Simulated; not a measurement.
# Ti2HN, a composed functional: a self-consistent calculation at fixed positions

Program: an electronic-structure code (development build), plane waves with its own PAW datasets. The cell is a crystal's, with a point defect. It was generated, and needn't be a real material.

## Input

Lengths are in Å, energies in eV and positions fractional. Keys for the starting density, mixing and convergence are left out.

```yaml
crystal:
  lattice:
    - [-2.111501, 4.225533, 2.111788]
    - [2.112751, 0.00022, 2.112598]
    - [2.112768, 2.113298, 0.000204]
  atoms:
    - { symbol: Ti, position: [0.98671, 0.004432, 0.010397] }
    - { symbol: Ti, position: [0.487932, 0.564341, 0.956934] }
    - { symbol: H, position: [0.247879, 0.791984, 0.539675] }
    - { symbol: "N", position: [0.780587, 0.3098, 0.474083] }
kpoints:
  mp_grid: { grid: [4, 7, 7], shift: [0.0, 0.0, 0.5] }
magnetization:
  spin_polarized: false
scf:
  occupations: { method: gaussian, width: 0.0521 }
  lower_state_search: "off"
hamiltonian:
  pseudopotentials: { kind: paw }
  xc: { exchange: r2scan, correlation: pbesol }
basis:
  ecutwfc: 500
```

## Result

- Free energy: -5422.4723 eV per cell, -1355.6181 eV per atom (its zero depends on the PAW datasets)
- Energy extrapolated to zero smearing: -5422.4710 eV per cell
- Valence electrons: 30
- k-points at the start of the run: 99
- Spin: not polarised

Electrons near each atom are the smooth valence density's integral over a sphere (radii in Å: Ti 1.40, H 0.66, N 1.02). The spheres may overlap, only waves up to 11 Å⁻¹ are summed, and the values aren't ionic charges.

| Atom | Electrons |
|---|---|
| Ti 1 | 11.67 |
| Ti 2 | 11.15 |
| H 3 | 0.71 |
| N 4 | 5.13 |

Long-wave Fourier components of the smooth valence density, as its integral over the cell times exp(-iG·r), in electrons:

| h k l | d, Å | Re | Im |
|---|---|---|---|
| 1 0 0 | 4.878 | 0.82 | 3.44 |
| 1 0 1 | 2.548 | 0.51 | -4.50 |
| 0 1 1 | 2.548 | 0.40 | 2.70 |
| 0 1 0 | 2.548 | -0.41 | 0.09 |
| 1 1 1 | 2.440 | 9.05 | 1.02 |
| 0 0 1 | 2.439 | 8.57 | 0.92 |
| 1 -1 0 | 2.439 | 8.06 | 2.80 |
| 2 0 0 | 2.439 | 8.65 | 3.01 |
| 2 0 1 | 2.113 | 12.6 | 1.97 |
| 1 -1 -1 | 2.112 | 12.8 | 2.25 |
| 1 1 0 | 2.112 | 12.4 | -2.75 |
| 2 1 1 | 1.939 | -0.95 | -0.91 |
| 2 -1 0 | 1.939 | 0.42 | -3.03 |
| 1 0 -1 | 1.938 | -0.78 | 0.20 |

This state isn't known to be the ground state.
